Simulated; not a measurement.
# Ag2SiZnSe4, PBE: a self-consistent calculation at fixed positions

Program: an electronic-structure code (development build), plane waves with its own PAW datasets. The cell is a known structure type with other elements put in, at an estimated volume. It was generated, and needn't be a real material.

## Input

Lengths are in Å, energies in eV and positions fractional. Keys for the starting density, mixing and convergence are left out.

```yaml
crystal:
  lattice:
    - [0.0, 5.736962, 0.0]
    - [5.736962, 0.0, 0.0]
    - [2.868481, 2.868481, -5.647396]
  atoms:
    - { symbol: Ag, position: [0.25, 0.75, 0.5] }
    - { symbol: Ag, position: [0.75, 0.25, 0.5] }
    - { symbol: Si, position: [0.5, 0.5, 0.0] }
    - { symbol: Zn, position: [0.0, 0.0, 0.0] }
    - { symbol: Se, position: [0.3794, 0.3794, 0.7526] }
    - { symbol: Se, position: [0.6206, 0.132, 0.2474] }
    - { symbol: Se, position: [0.868, 0.868, 0.7526] }
    - { symbol: Se, position: [0.132, 0.6206, 0.2474] }
kpoints:
  mp_grid: { grid: [4, 4, 3], shift: [0.5, 0.5, 0.5] }
magnetization:
  spin_polarized: false
scf:
  occupations: { method: fermi_dirac }
  lower_state_search: "off"
hamiltonian:
  pseudopotentials: { kind: paw }
  xc: pbe
basis:
  ecutwfc: 420
```

## Result

- Free energy: -41014.2948 eV per cell, -5126.7869 eV per atom (its zero depends on the PAW datasets)
- Energy extrapolated to zero smearing: -41014.2922 eV per cell
- Valence electrons: 118
- k-points at the start of the run: 16
- Spin: not polarised

Electrons near each atom are the smooth valence density's integral over a sphere (radii in Å: Ag 1.40, Si 1.40, Zn 1.40, Se 1.40). The spheres may overlap, only waves up to 11 Å⁻¹ are summed, and the values aren't ionic charges.

| Atom | Electrons |
|---|---|
| Ag 1 | 18.31 |
| Ag 2 | 18.31 |
| Si 3 | 3.22 |
| Zn 4 | 11.23 |
| Se 5 | 15.18 |
| Se 6 | 15.18 |
| Se 7 | 15.18 |
| Se 8 | 15.18 |

Long-wave Fourier components of the smooth valence density, as its integral over the cell times exp(-iG·r), in electrons:

| h k l | d, Å | Re | Im |
|---|---|---|---|
| 0 0 1 | 5.647 | -19.2 | 0.00 |
| 0 1 0 | 5.115 | 6.48 | 0.00 |
| 0 1 1 | 5.115 | 6.48 | 0.00 |
| 1 0 0 | 5.115 | 6.48 | 0.00 |
| 1 0 1 | 5.115 | 6.48 | 0.00 |
| 1 1 1 | 4.057 | -18.6 | 0.00 |
| 1 -1 0 | 4.057 | -18.6 | 0.00 |
| 1 1 0 | 3.295 | 36.9 | 46.0 |
| 1 1 2 | 3.295 | 36.9 | -46.0 |
| 1 -1 1 | 3.295 | 36.9 | 46.0 |
| 1 -1 -1 | 3.295 | 36.9 | -46.0 |
| 0 1 2 | 3.148 | 8.71 | 0.00 |
| 0 1 -1 | 3.148 | 8.71 | 0.00 |
| 1 0 2 | 3.148 | 8.71 | 0.00 |

This state isn't known to be the ground state.
